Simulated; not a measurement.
# P4Bi8, r2SCAN: a self-consistent calculation at fixed positions

Program: an electronic-structure code (development build), plane waves with its own PAW datasets. The cell is a known structure type with other elements put in, at an estimated volume, with no exact symmetry. It was generated, and needn't be a real material.

## Input

Lengths are in Å, energies in eV and positions fractional. Keys for the starting density, mixing and convergence are left out.

```yaml
crystal:
  lattice:
    - [6.65102559, 0.03693503, 0.02958921]
    - [0.03693503, 6.72457614, 0.02250508]
    - [0.02958921, 0.02250508, 6.59948715]
  atoms:
    - { symbol: P, position: [0.98748, 0.001804, 0.022993] }
    - { symbol: P, position: [0.521905, 0.002412, 0.485694] }
    - { symbol: P, position: [0.550204, 0.520516, 0.98107] }
    - { symbol: P, position: [0.004425, 0.481875, 0.463634] }
    - { symbol: Bi, position: [0.344896, 0.376148, 0.413224] }
    - { symbol: Bi, position: [0.126815, 0.600264, 0.848273] }
    - { symbol: Bi, position: [0.802628, 0.116111, 0.58805] }
    - { symbol: Bi, position: [0.555026, 0.868, 0.111638] }
    - { symbol: Bi, position: [0.579974, 0.615897, 0.627108] }
    - { symbol: Bi, position: [0.848321, 0.347861, 0.108424] }
    - { symbol: Bi, position: [0.110556, 0.908772, 0.299838] }
    - { symbol: Bi, position: [0.385161, 0.098908, 0.875337] }
kpoints:
  mp_grid: { grid: [3, 3, 3], shift: [0.5, 0.5, 0.0] }
magnetization:
  spin_polarized: false
scf:
  occupations: { method: fermi_dirac }
  lower_state_search: "off"
hamiltonian:
  pseudopotentials: { kind: paw }
  xc: r2scan
basis:
  ecutwfc: 500
```

## Result

- Free energy: -102311.9299 eV per cell, -8525.9942 eV per atom (its zero depends on the PAW datasets)
- Energy extrapolated to zero smearing: -102311.8067 eV per cell
- Valence electrons: 140
- k-points at the start of the run: 14
- Spin: not polarised

Electrons near each atom are the smooth valence density's integral over a sphere (radii in Å: P 1.39, Bi 1.40). The spheres may overlap, only waves up to 11 Å⁻¹ are summed, and the values aren't ionic charges.

| Atom | Electrons |
|---|---|
| P 1 | 5.04 |
| P 2 | 5.03 |
| P 3 | 4.79 |
| P 4 | 4.55 |
| Bi 5 | 13.08 |
| Bi 6 | 12.81 |
| Bi 7 | 13.18 |
| Bi 8 | 13.19 |
| Bi 9 | 13.06 |
| Bi 10 | 13.02 |
| Bi 11 | 13.23 |
| Bi 12 | 13.06 |

Long-wave Fourier components of the smooth valence density, as its integral over the cell times exp(-iG·r), in electrons:

| h k l | d, Å | Re | Im |
|---|---|---|---|
| 0 1 0 | 6.724 | 3.08 | -3.06 |
| 1 0 0 | 6.651 | -9.50 | -1.38 |
| 0 0 1 | 6.599 | 1.52 | -1.12 |
| 1 1 0 | 4.755 | 3.45 | -2.19 |
| 0 1 1 | 4.726 | 3.52 | -3.40 |
| 1 0 1 | 4.705 | 1.01 | -9.78 |
| 1 -1 0 | 4.703 | -8.19 | 6.16 |
| 0 1 -1 | 4.694 | 5.57 | 13.7 |
| 1 0 -1 | 4.664 | 3.39 | 6.49 |
| 1 1 1 | 3.878 | -20.6 | -17.8 |
| 1 1 -1 | 3.838 | -4.85 | -7.16 |
| 1 -1 1 | 3.833 | -22.5 | -10.8 |
| 1 -1 -1 | 3.827 | -17.0 | -4.79 |
| 0 2 0 | 3.362 | 16.4 | -0.42 |

This state isn't known to be the ground state.
